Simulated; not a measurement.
# Lu4Sn4Mn4, r2SCAN: a self-consistent calculation at fixed positions

Program: an electronic-structure code (development build), plane waves with its own PAW datasets. The cell is a known structure type with other elements put in, at an estimated volume. It was generated, and needn't be a real material.

## Input

Lengths are in Å, energies in eV and positions fractional. Keys for the starting density, mixing and convergence are left out.

```yaml
crystal:
  lattice:
    - [7.33992, 0.0, 0.0]
    - [0.0, 4.264041, 0.0]
    - [0.0, 0.0, 8.436603]
  atoms:
    - { symbol: Lu, position: [0.02488, 0.25, 0.67835] }
    - { symbol: Lu, position: [0.47512, 0.75, 0.17835] }
    - { symbol: Lu, position: [0.52488, 0.25, 0.82165] }
    - { symbol: Lu, position: [0.97512, 0.75, 0.32165] }
    - { symbol: Sn, position: [0.2742, 0.25, 0.3765] }
    - { symbol: Sn, position: [0.2258, 0.75, 0.8765] }
    - { symbol: Sn, position: [0.7742, 0.25, 0.1235] }
    - { symbol: Sn, position: [0.7258, 0.75, 0.6235] }
    - { symbol: Mn, position: [0.1378, 0.25, 0.0572] }
    - { symbol: Mn, position: [0.3622, 0.75, 0.5572] }
    - { symbol: Mn, position: [0.6378, 0.25, 0.4428] }
    - { symbol: Mn, position: [0.8622, 0.75, 0.9428] }
kpoints:
  mp_grid: { grid: [3, 4, 2], shift: [0.5, 0.5, 0.0] }
magnetization:
  spin_polarized: false
scf:
  occupations: { method: methfessel_paxton, width: 0.0746 }
  lower_state_search: "off"
hamiltonian:
  pseudopotentials: { kind: paw }
  xc: r2scan
basis:
  ecutwfc: 500
```

## Result

- Free energy: -98743.2328 eV per cell, -8228.6027 eV per atom (its zero depends on the PAW datasets)
- Energy extrapolated to zero smearing: -98743.2350 eV per cell
- Valence electrons: 216
- k-points at the start of the run: 8
- Spin: not polarised

Electrons near each atom are the smooth valence density's integral over a sphere (radii in Å: Lu 1.40, Sn 1.40, Mn 1.40). The spheres may overlap, only waves up to 11 Å⁻¹ are summed, and the values aren't ionic charges.

| Atom | Electrons |
|---|---|
| Lu 1 | 22.77 |
| Lu 2 | 22.77 |
| Lu 3 | 22.77 |
| Lu 4 | 22.77 |
| Sn 5 | 12.50 |
| Sn 6 | 12.50 |
| Sn 7 | 12.50 |
| Sn 8 | 12.50 |
| Mn 9 | 14.26 |
| Mn 10 | 14.26 |
| Mn 11 | 14.26 |
| Mn 12 | 14.26 |

Long-wave Fourier components of the smooth valence density, as its integral over the cell times exp(-iG·r), in electrons:

| h k l | d, Å | Re | Im |
|---|---|---|---|
| 1 0 1 | 5.537 | -0.23 | 0.00 |
| 1 0 -1 | 5.537 | -0.23 | 0.00 |
| 0 0 2 | 4.218 | -12.1 | 0.00 |
| 0 1 1 | 3.806 | 25.4 | 0.00 |
| 0 1 -1 | 3.806 | -25.4 | 0.00 |
| 2 0 0 | 3.670 | 28.3 | 0.00 |
| 1 0 2 | 3.657 | 5.14 | 0.00 |
| 1 0 -2 | 3.657 | -5.14 | 0.00 |
| 1 1 1 | 3.378 | -1.54 | 0.00 |
| 1 1 -1 | 3.378 | -1.54 | 0.00 |
| 1 -1 1 | 3.378 | 1.54 | 0.00 |
| 1 -1 -1 | 3.378 | 1.54 | 0.00 |
| 2 0 1 | 3.365 | 12.4 | 0.00 |
| 2 0 -1 | 3.365 | -12.4 | 0.00 |

This state isn't known to be the ground state.
